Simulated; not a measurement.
# Mg2Mo2N4, r2SCAN: a self-consistent calculation at fixed positions

Program: an electronic-structure code (development build), plane waves with its own PAW datasets. The cell is strained, with displaced atoms. It was generated, and needn't be a real material.

## Input

Lengths are in Å, energies in eV and positions fractional. Keys for the starting density, mixing and convergence are left out.

```yaml
crystal:
  lattice:
    - [2.96992, -0.037231, -0.007589]
    - [-1.517198, 2.56397, 0.050495]
    - [-0.027507, 0.19545, 10.975477]
  atoms:
    - { symbol: Mg, position: [0.967681, 0.019413, 0.998634] }
    - { symbol: Mg, position: [0.02984, 0.020527, 0.513575] }
    - { symbol: Mo, position: [0.32638, 0.688058, 0.734425], spin: 2.0 }
    - { symbol: Mo, position: [0.676557, 0.362629, 0.267235], spin: 2.0 }
    - { symbol: "N", position: [0.313269, 0.631964, 0.147316] }
    - { symbol: "N", position: [0.707407, 0.350567, 0.635338] }
    - { symbol: "N", position: [0.303063, 0.683195, 0.370103] }
    - { symbol: "N", position: [0.63579, 0.31139, 0.850936] }
kpoints:
  mp_grid: { grid: [7, 7, 2], shift: [0.0, 0.0, 0.0] }
magnetization:
  spin_polarized: true
scf:
  occupations: { method: fermi_dirac }
hamiltonian:
  pseudopotentials: { kind: paw }
  xc: r2scan
basis:
  ecutwfc: 500
```

## Result

- Free energy: -15333.4605 eV per cell, -1916.6826 eV per atom (its zero depends on the PAW datasets)
- Energy extrapolated to zero smearing: -15333.4544 eV per cell
- Valence electrons: 68
- k-points at the start of the run: 50
- Spin: collinear, with every site's spin moment under 0.01 μB

Electrons near each atom are the smooth valence density's integral over a sphere (radii in Å: Mg 1.40, Mo 1.40, N 1.02). The spheres may overlap, only waves up to 11 Å⁻¹ are summed, and the values aren't ionic charges.

| Atom | Electrons |
|---|---|
| Mg 1 | 9.09 |
| Mg 2 | 9.48 |
| Mo 3 | 13.45 |
| Mo 4 | 13.28 |
| N 5 | 4.95 |
| N 6 | 5.26 |
| N 7 | 5.13 |
| N 8 | 4.97 |

Long-wave Fourier components of the smooth valence density, as the integral over the cell of the density times exp(-iG·r), in electrons:

| h k l | d, Å | Re | Im |
|---|---|---|---|
| 0 0 1 | 10.970 | -3.43 | 1.04 |
| 0 0 2 | 5.485 | -8.50 | -1.10 |
| 0 0 3 | 3.657 | 4.60 | 1.60 |
| 0 0 4 | 2.743 | 14.2 | -2.01 |
| 1 -1 0 | 2.593 | -0.57 | 0.47 |
| 0 1 0 | 2.543 | 0.46 | -0.88 |
| 1 0 0 | 2.537 | 2.35 | -0.30 |
| 1 -1 -1 | 2.536 | 4.62 | 3.77 |
| 1 -1 1 | 2.511 | -1.50 | 1.96 |
| 0 1 1 | 2.498 | -1.88 | 1.90 |
| 1 0 1 | 2.479 | 2.92 | 2.14 |
| 1 0 -1 | 2.464 | -3.06 | 2.20 |
| 0 1 -1 | 2.458 | 3.49 | -3.05 |
| 1 -1 -2 | 2.365 | 16.4 | 3.82 |

This state isn't known to be the ground state.
